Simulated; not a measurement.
# CuZr2Sb3, r2SCAN: a self-consistent calculation at fixed positions

Program: an electronic-structure code (development build), plane waves with its own PAW datasets. The cell is strained, with displaced atoms. It was generated, and needn't be a real material.

## Input

Lengths are in Å, energies in eV and positions fractional. Keys for the starting density, mixing and convergence are left out.

```yaml
crystal:
  lattice:
    - [4.046995, -0.000267, -0.037407]
    - [-0.000267, 4.033123, 0.002607]
    - [-0.082563, 0.005755, 8.917662]
  atoms:
    - { symbol: Cu, position: [0.995121, 0.980446, 0.997346] }
    - { symbol: Zr, position: [0.014413, 0.521076, 0.731752] }
    - { symbol: Zr, position: [0.488674, 0.995736, 0.282307] }
    - { symbol: Sb, position: [0.541257, 0.47941, 0.039881] }
    - { symbol: Sb, position: [0.021639, 0.524149, 0.403545] }
    - { symbol: Sb, position: [0.536455, 0.029139, 0.614743] }
kpoints:
  mp_grid: { grid: [5, 5, 2], shift: [0.5, 0.5, 0.5] }
magnetization:
  spin_polarized: false
scf:
  occupations: { method: fermi_dirac }
  lower_state_search: "off"
hamiltonian:
  pseudopotentials: { kind: paw }
  xc: r2scan
basis:
  ecutwfc: 500
```

## Result

- Free energy: -34520.9713 eV per cell, -5753.4952 eV per atom (its zero depends on the PAW datasets)
- Energy extrapolated to zero smearing: -34520.9210 eV per cell
- Valence electrons: 88
- k-points at the start of the run: 25
- Spin: not polarised

Electrons near each atom are the smooth valence density's integral over a sphere (radii in Å: Cu 1.40, Zr 1.40, Sb 1.40). The spheres may overlap, only waves up to 11 Å⁻¹ are summed, and the values aren't ionic charges.

| Atom | Electrons |
|---|---|
| Cu 1 | 18.30 |
| Zr 2 | 9.83 |
| Zr 3 | 9.92 |
| Sb 4 | 13.13 |
| Sb 5 | 13.22 |
| Sb 6 | 13.22 |

Long-wave Fourier components of the smooth valence density, as its integral over the cell times exp(-iG·r), in electrons:

| h k l | d, Å | Re | Im |
|---|---|---|---|
| 0 0 1 | 8.916 | 6.45 | -1.74 |
| 0 0 2 | 4.458 | 16.5 | -4.21 |
| 1 0 0 | 4.046 | 5.74 | 3.06 |
| 0 1 0 | 4.033 | 5.30 | 1.49 |
| 1 0 -1 | 3.711 | 7.39 | -1.80 |
| 0 1 1 | 3.676 | 6.92 | 1.90 |
| 0 1 -1 | 3.673 | 4.87 | -0.66 |
| 1 0 1 | 3.659 | 4.26 | 6.96 |
| 1 0 -2 | 3.024 | 4.45 | -14.7 |
| 0 1 2 | 2.993 | 1.68 | -8.32 |
| 0 1 -2 | 2.989 | 8.46 | 8.64 |
| 0 0 3 | 2.972 | 33.5 | -7.23 |
| 1 0 2 | 2.969 | 13.0 | 20.8 |
| 1 -1 0 | 2.857 | -5.98 | -4.75 |

This state isn't known to be the ground state.
